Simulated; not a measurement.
# Pt2N2, a composed functional: a self-consistent calculation at fixed positions

Program: an electronic-structure code (development build), plane waves with its own PAW datasets. The cell is a known structure type with other elements put in, then strained and with its atoms displaced. It was generated, and needn't be a real material.

## Input

Lengths are in Å, energies in eV and positions fractional. Keys for the starting density, mixing and convergence are left out.

```yaml
crystal:
  lattice:
    - [2.898392, 0.026094, -0.073233]
    - [-1.426598, 2.554486, 0.020878]
    - [-0.135447, -0.033613, 5.474659]
  atoms:
    - { symbol: Pt, position: [0.358351, 0.702629, 0.001663] }
    - { symbol: Pt, position: [0.649682, 0.31856, 0.495361] }
    - { symbol: "N", position: [0.305496, 0.657572, 0.36301] }
    - { symbol: "N", position: [0.668958, 0.336494, 0.867171] }
kpoints:
  mp_grid: { grid: [7, 7, 4], shift: [0.5, 0.0, 0.0] }
magnetization:
  spin_polarized: false
scf:
  occupations: { method: fermi_dirac }
  lower_state_search: "off"
hamiltonian:
  pseudopotentials: { kind: paw }
  xc: { exchange: { rpbe: 0.46, b88: 0.54 }, correlation: pbe }
basis:
  ecutwfc: 420
```

## Result

- Free energy: -25864.6233 eV per cell, -6466.1558 eV per atom (its zero depends on the PAW datasets)
- Energy extrapolated to zero smearing: -25864.5915 eV per cell
- Valence electrons: 46
- k-points at the start of the run: 99
- Spin: not polarised

Electrons near each atom are the smooth valence density's integral over a sphere (radii in Å: Pt 1.40, N 1.02). The spheres may overlap, only waves up to 11 Å⁻¹ are summed, and the values aren't ionic charges.

| Atom | Electrons |
|---|---|
| Pt 1 | 18.30 |
| Pt 2 | 18.28 |
| N 3 | 5.57 |
| N 4 | 5.53 |

Long-wave Fourier components of the smooth valence density, as the integral over the cell of the density times exp(-iG·r), in electrons:

| h k l | d, Å | Re | Im |
|---|---|---|---|
| 0 0 1 | 5.469 | 0.09 | -0.67 |
| 0 0 2 | 2.735 | 18.8 | 6.50 |
| 0 1 0 | 2.567 | -9.62 | 0.38 |
| 1 0 0 | 2.541 | -13.4 | 0.09 |
| 1 -1 0 | 2.503 | -12.4 | -0.60 |
| 1 0 -1 | 2.349 | 2.82 | -9.80 |
| 0 1 -1 | 2.334 | -2.11 | 12.1 |
| 0 1 1 | 2.313 | 4.15 | 12.3 |
| 1 -1 -1 | 2.309 | -3.47 | 10.4 |
| 1 0 1 | 2.262 | -3.83 | -9.41 |
| 1 -1 1 | 2.245 | 2.54 | 10.8 |
| 1 0 -2 | 1.909 | -6.72 | 1.98 |
| 0 1 -2 | 1.883 | -4.27 | 2.31 |
| 1 -1 -2 | 1.882 | -6.23 | 1.83 |

This state isn't known to be the ground state.
